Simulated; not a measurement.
# TmPd3, PBE: a self-consistent calculation at fixed positions

Program: an electronic-structure code (development build), plane waves with its own PAW datasets. The cell is a crystal's, with a point defect. It was generated, and needn't be a real material.

## Input

Lengths are in Å, energies in eV and positions fractional. Keys for the starting density, mixing and convergence are left out.

```yaml
crystal:
  lattice:
    - [4.06756, -0.010662, 0.004322]
    - [-0.010662, 4.050654, 0.021212]
    - [0.004322, 0.021212, 4.042872]
  atoms:
    - { symbol: Tm, position: [0.999098, 0.495994, 0.472559], spin: 2.0 }
    - { symbol: Pd, position: [0.518051, 0.983886, 0.530073], spin: 1.0 }
    - { symbol: Pd, position: [0.483665, 0.497185, 0.022823], spin: 1.0 }
    - { symbol: Pd, position: [0.006018, 0.004139, 0.02031], spin: 1.0 }
kpoints:
  mp_grid: { grid: [5, 5, 5], shift: [0.5, 0.0, 0.5] }
magnetization:
  spin_polarized: true
scf:
  occupations: { method: gaussian, width: 0.0215 }
hamiltonian:
  pseudopotentials: { kind: paw }
  xc: pbe
basis:
  ecutwfc: 420
```

## Result

- Free energy: -33832.6465 eV per cell, -8458.1616 eV per atom (its zero depends on the PAW datasets)
- Energy extrapolated to zero smearing: -33832.6456 eV per cell
- Valence electrons: 77
- k-points at the start of the run: 63
- Spin: collinear
- Total spin moment of the cell: about 1.9 μB

Electrons near each atom are the smooth valence density's integral over a sphere (radii in Å: Tm 1.40, Pd 1.40). The spheres may overlap, only waves up to 11 Å⁻¹ are summed, and the values aren't ionic charges. The spin moments are the program's own, from other spheres that don't overlap.

| Atom | Electrons | Spin moment, μB |
|---|---|---|
| Tm 1 | 21.06 | 1.65 |
| Pd 2 | 17.36 | 0.07 |
| Pd 3 | 17.39 | 0.08 |
| Pd 4 | 17.39 | 0.07 |

Long-wave Fourier components of the smooth valence density, as its integral over the cell times exp(-iG·r), in electrons:

| h k l | d, Å | Re | Im |
|---|---|---|---|
| 1 0 0 | 4.067 | 4.25 | -0.28 |
| 0 1 0 | 4.050 | -4.17 | 0.35 |
| 0 0 1 | 4.043 | -3.84 | -4.31 |
| 1 -1 0 | 2.878 | -3.82 | 3.54 |
| 0 1 1 | 2.877 | 3.74 | 3.68 |
| 1 0 1 | 2.870 | -4.45 | -7.47 |
| 1 0 -1 | 2.864 | -3.55 | 1.65 |
| 1 1 0 | 2.863 | -4.13 | 0.30 |
| 0 1 -1 | 2.846 | 4.43 | -6.10 |
| 1 -1 -1 | 2.351 | 40.2 | 0.38 |
| 1 1 1 | 2.346 | 40.1 | -1.12 |
| 1 -1 1 | 2.338 | 39.6 | -3.38 |
| 1 1 -1 | 2.326 | 39.8 | 2.69 |
| 2 0 0 | 2.034 | 34.1 | -0.60 |

This state isn't known to be the ground state. An open f shell has many self-consistent states, and a run often ends in a higher one.
